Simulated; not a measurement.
# Na2P4, PBE: a self-consistent calculation at fixed positions

Program: an electronic-structure code (development build), plane waves with its own PAW datasets. The cell is a known structure type with other elements put in, then strained and with its atoms displaced. It was generated, and needn't be a real material.

## Input

Lengths are in Å, energies in eV and positions fractional. Keys for the starting density, mixing and convergence are left out.

```yaml
crystal:
  lattice:
    - [5.531292, -0.000313, 0.02182]
    - [-0.000362, 6.485738, 0.098944]
    - [0.012463, 0.04892, 3.07326]
  atoms:
    - { symbol: Na, position: [0.034718, 0.009518, 0.990583] }
    - { symbol: Na, position: [0.544678, 0.475625, 0.455069] }
    - { symbol: P, position: [0.155446, 0.337788, 0.017925] }
    - { symbol: P, position: [0.833476, 0.640497, 0.997892] }
    - { symbol: P, position: [0.667412, 0.1281, 0.600026] }
    - { symbol: P, position: [0.326415, 0.864693, 0.480593] }
kpoints:
  mp_grid: { grid: [3, 3, 6], shift: [0.0, 0.0, 0.5] }
magnetization:
  spin_polarized: false
scf:
  occupations: { method: fermi_dirac }
  lower_state_search: "off"
hamiltonian:
  pseudopotentials: { kind: paw }
  xc: pbe
basis:
  ecutwfc: 420
```

## Result

- Free energy: -5989.6460 eV per cell, -998.2743 eV per atom (its zero depends on the PAW datasets)
- Energy extrapolated to zero smearing: -5989.5777 eV per cell
- Valence electrons: 38
- k-points at the start of the run: 27
- Spin: not polarised

Electrons near each atom are the smooth valence density's integral over a sphere (radii in Å: Na 1.40, P 1.39). The spheres may overlap, only waves up to 11 Å⁻¹ are summed, and the values aren't ionic charges.

| Atom | Electrons |
|---|---|
| Na 1 | 9.02 |
| Na 2 | 8.79 |
| P 3 | 4.10 |
| P 4 | 4.11 |
| P 5 | 4.12 |
| P 6 | 4.12 |

Long-wave Fourier components of the smooth valence density, as its integral over the cell times exp(-iG·r), in electrons:

| h k l | d, Å | Re | Im |
|---|---|---|---|
| 0 1 0 | 6.483 | 0.85 | -1.93 |
| 1 0 0 | 5.531 | 0.51 | 0.55 |
| 1 -1 0 | 4.208 | 10.8 | -4.40 |
| 1 1 0 | 4.207 | 10.7 | -3.55 |
| 0 2 0 | 3.242 | 11.7 | 1.04 |
| 0 0 1 | 3.072 | 0.59 | -0.79 |
| 0 1 1 | 2.810 | 9.43 | 2.95 |
| 1 -2 0 | 2.797 | -4.04 | 3.28 |
| 1 2 0 | 2.796 | 3.98 | -1.82 |
| 2 0 0 | 2.766 | 8.50 | -6.30 |
| 0 1 -1 | 2.743 | 8.84 | -2.43 |
| 1 0 1 | 2.695 | 14.1 | -1.07 |
| 1 0 -1 | 2.677 | 14.8 | -4.44 |
| 2 -1 0 | 2.544 | 3.67 | 1.80 |

This state isn't known to be the ground state.
